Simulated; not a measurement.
# Se4Al2Tl, PBE: a self-consistent calculation at fixed positions

Program: an electronic-structure code (development build), plane waves with its own PAW datasets. The cell is a known structure type with other elements put in, then strained and with its atoms displaced. It was generated, and needn't be a real material.

## Input

Lengths are in Å, energies in eV and positions fractional. Keys for the starting density, mixing and convergence are left out.

```yaml
crystal:
  lattice:
    - [-0.051349, 5.839734, -0.00977]
    - [5.824125, -0.051349, 0.022795]
    - [2.865207, 2.903271, -5.47965]
  atoms:
    - { symbol: Se, position: [0.447293, 0.415532, 0.67967] }
    - { symbol: Se, position: [0.628659, 0.188057, 0.237497] }
    - { symbol: Se, position: [0.910872, 0.885592, 0.724602] }
    - { symbol: Se, position: [0.18488, 0.596079, 0.254739] }
    - { symbol: Al, position: [0.730958, 0.232206, 0.563788] }
    - { symbol: Al, position: [0.52879, 0.493348, 0.988968] }
    - { symbol: Tl, position: [0.038705, 0.044416, 0.987852] }
kpoints:
  mp_grid: { grid: [4, 4, 4], shift: [0.5, 0.5, 0.5] }
magnetization:
  spin_polarized: false
scf:
  occupations: { method: fermi_dirac }
  lower_state_search: "off"
hamiltonian:
  pseudopotentials: { kind: paw }
  xc: pbe
basis:
  ecutwfc: 420
```

## Result

- Free energy: -34397.8346 eV per cell, -4913.9764 eV per atom (its zero depends on the PAW datasets)
- Energy extrapolated to zero smearing: -34397.8089 eV per cell
- Valence electrons: 83
- k-points at the start of the run: 32
- Spin: not polarised

Electrons near each atom are the smooth valence density's integral over a sphere (radii in Å: Se 1.40, Al 1.40, Tl 1.40). The spheres may overlap, only waves up to 11 Å⁻¹ are summed, and the values aren't ionic charges.

| Atom | Electrons |
|---|---|
| Se 1 | 15.30 |
| Se 2 | 15.18 |
| Se 3 | 15.08 |
| Se 4 | 15.01 |
| Al 5 | 2.48 |
| Al 6 | 2.37 |
| Tl 7 | 11.40 |

Long-wave Fourier components of the smooth valence density, as its integral over the cell times exp(-iG·r), in electrons:

| h k l | d, Å | Re | Im |
|---|---|---|---|
| 0 0 1 | 5.486 | 2.98 | -0.10 |
| 1 0 1 | 5.162 | 4.84 | 2.71 |
| 0 1 0 | 5.160 | 0.66 | -7.24 |
| 1 0 0 | 5.148 | 2.66 | -0.42 |
| 0 1 1 | 5.127 | 5.42 | 5.30 |
| 1 -1 0 | 4.160 | 11.4 | -2.46 |
| 1 1 1 | 4.088 | 7.52 | -5.79 |
| 1 -1 1 | 3.327 | 7.42 | 43.6 |
| 1 -1 -1 | 3.302 | -4.28 | -41.6 |
| 1 1 0 | 3.283 | 25.6 | 37.9 |
| 1 1 2 | 3.273 | 4.70 | -48.3 |
| 0 1 -1 | 3.108 | 15.4 | -6.42 |
| 1 0 2 | 3.104 | 8.94 | 5.29 |
| 1 0 -1 | 3.095 | 13.6 | -3.96 |

This state isn't known to be the ground state.
